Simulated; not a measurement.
# YAu, RPBE: a self-consistent calculation at fixed positions

Program: an electronic-structure code (development build), plane waves with its own PAW datasets. The cell is a known structure type with other elements put in, then strained and with its atoms displaced. It was generated, and needn't be a real material.

## Input

Lengths are in Å, energies in eV and positions fractional. Keys for the starting density, mixing and convergence are left out.

```yaml
crystal:
  lattice:
    - [0.00044, 2.751823, 2.751233]
    - [2.750604, 0.000627, 2.751046]
    - [2.751219, 2.752251, 1.3e-05]
  atoms:
    - { symbol: "Y", position: [0.447625, 0.52718, 0.523843] }
    - { symbol: Au, position: [0.009821, 0.942151, 0.019722] }
kpoints:
  mp_grid: { grid: [6, 6, 6], shift: [0.0, 0.0, 0.0] }
magnetization:
  spin_polarized: false
scf:
  occupations: { method: cold, width: 0.0386 }
  lower_state_search: "off"
hamiltonian:
  pseudopotentials: { kind: paw }
  xc: rpbe
basis:
  ecutwfc: 420
```

## Result

- Free energy: -17019.1412 eV per cell, -8509.5706 eV per atom (its zero depends on the PAW datasets)
- Energy extrapolated to zero smearing: -17019.1412 eV per cell
- Valence electrons: 30
- k-points at the start of the run: 112
- Spin: not polarised

Electrons near each atom are the smooth valence density's integral over a sphere (radii in Å: Y 1.40, Au 1.40). The spheres may overlap, only waves up to 11 Å⁻¹ are summed, and the values aren't ionic charges.

| Atom | Electrons |
|---|---|
| Y 1 | 9.21 |
| Au 2 | 18.21 |

Long-wave Fourier components of the smooth valence density, as its integral over the cell times exp(-iG·r), in electrons:

| h k l | d, Å | Re | Im |
|---|---|---|---|
| 1 1 1 | 3.177 | 6.48 | 2.14 |
| 0 0 1 | 3.177 | 6.65 | -0.68 |
| 1 0 0 | 3.176 | 6.96 | -2.60 |
| 0 1 0 | 3.176 | 5.94 | 5.36 |
| 1 0 1 | 2.752 | 15.2 | -1.16 |
| 1 1 0 | 2.751 | 14.9 | 3.94 |
| 0 1 1 | 2.751 | 14.9 | 1.10 |
| 1 1 2 | 1.946 | 9.34 | -0.01 |
| 2 1 1 | 1.946 | 9.19 | 1.66 |
| 0 1 -1 | 1.946 | 8.60 | 3.09 |
| 1 0 -1 | 1.945 | 9.06 | 1.64 |
| 1 2 1 | 1.945 | 8.38 | 3.02 |
| 1 -1 0 | 1.945 | 8.45 | -1.48 |
| 2 1 2 | 1.659 | 3.04 | -0.32 |

This state isn't known to be the ground state.
